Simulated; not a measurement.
# Mn2Cr4O8, PBE +U: a self-consistent calculation at fixed positions

Program: an electronic-structure code (development build), plane waves with its own PAW datasets. The cell matches entry 9012051 of the Crystallography Open Database, at 1.046 times its volume per atom.

## Input

Lengths are in Å, energies in eV and positions fractional. Keys for the starting density, mixing and convergence are left out.

```yaml
crystal:
  lattice:
    - [0.0, 4.28292076, 4.28292076]
    - [4.28292076, 0.0, 4.28292076]
    - [4.28292076, 4.28292076, 0.0]
  atoms:
    - { symbol: Mn, position: [0.0, 0.0, 0.0], spin: 4.5 }
    - { symbol: Mn, position: [0.25, 0.25, 0.25], spin: -4.5 }
    - { symbol: Cr, position: [0.625, 0.625, 0.625], spin: 3.0 }
    - { symbol: Cr, position: [0.125, 0.625, 0.625], spin: -3.0 }
    - { symbol: Cr, position: [0.625, 0.625, 0.125], spin: 3.0 }
    - { symbol: Cr, position: [0.625, 0.125, 0.625], spin: -3.0 }
    - { symbol: O, position: [0.389, 0.389, 0.389], spin: 0.0 }
    - { symbol: O, position: [0.417, 0.861, 0.861], spin: 0.0 }
    - { symbol: O, position: [0.389, 0.389, 0.833], spin: 0.0 }
    - { symbol: O, position: [0.861, 0.417, 0.861], spin: 0.0 }
    - { symbol: O, position: [0.833, 0.389, 0.389], spin: 0.0 }
    - { symbol: O, position: [0.861, 0.861, 0.861], spin: 0.0 }
    - { symbol: O, position: [0.389, 0.833, 0.389], spin: 0.0 }
    - { symbol: O, position: [0.861, 0.861, 0.417], spin: 0.0 }
kpoints:
  mp_grid: { grid: [4, 4, 4], shift: [0.0, 0.0, 0.0] }
magnetization:
  spin_polarized: true
scf:
  occupations: { method: fermi_dirac }
hamiltonian:
  pseudopotentials: { kind: paw }
  xc: pbe
  hubbard:
    projectors: all-electron-ortho-atomic
    sites:
      - { species: Cr, l: d, u_eff: 1.09 }
      - { species: Mn, l: d, u_eff: 6.54 }
basis:
  ecutwfc: 420
```

## Result

- Free energy: -25849.4446 eV per cell, -1846.3889 eV per atom (its zero depends on the PAW datasets)
- Energy extrapolated to zero smearing: -25849.4446 eV per cell
- Valence electrons: 134
- k-points at the start of the run: 18
- Spin: collinear
- Total spin moment of the cell: about 0.0 μB

Electrons near each atom are the smooth valence density's integral over a sphere (radii in Å: Mn 1.40, Cr 1.40, O 0.95). The spheres may overlap, only waves up to 11 Å⁻¹ are summed, and the values aren't ionic charges. The spin moments are the program's own, from other spheres that don't overlap.

| Atom | Electrons | Spin moment, μB |
|---|---|---|
| Mn 1 | 14.23 | 4.11 |
| Mn 2 | 14.23 | -4.11 |
| Cr 3 | 13.85 | 2.44 |
| Cr 4 | 13.85 | -2.44 |
| Cr 5 | 13.85 | 2.44 |
| Cr 6 | 13.85 | -2.44 |
| O 7 | 5.74 | 0.00 |
| O 8 | 5.74 | 0.00 |
| O 9 | 5.74 | 0.00 |
| O 10 | 5.74 | 0.00 |
| O 11 | 5.74 | 0.00 |
| O 12 | 5.74 | 0.00 |
| O 13 | 5.74 | 0.00 |
| O 14 | 5.74 | 0.00 |

Long-wave Fourier components of the smooth valence density, as its integral over the cell times exp(-iG·r), in electrons:

| h k l | d, Å | Re | Im |
|---|---|---|---|
| 0 0 1 | 4.946 | -7.92 | 7.91 |
| 0 1 0 | 4.946 | -7.91 | 7.92 |
| 1 0 0 | 4.946 | -7.91 | 7.92 |
| 1 1 1 | 4.946 | -7.92 | -7.91 |
| 0 1 -1 | 3.029 | 21.8 | 0.00 |
| 1 0 -1 | 3.029 | 21.8 | 0.00 |
| 1 1 2 | 3.029 | 21.8 | 0.00 |
| 1 2 1 | 3.029 | 21.8 | 0.00 |
| 1 -1 0 | 3.029 | 21.8 | 0.00 |
| 2 1 1 | 3.029 | 21.8 | 0.00 |
| 0 1 2 | 2.583 | 20.2 | 20.2 |
| 0 2 1 | 2.583 | 20.2 | 20.2 |
| 1 0 2 | 2.583 | 20.2 | 20.2 |
| 1 1 -1 | 2.583 | 20.2 | -20.2 |

This state isn't known to be the ground state.
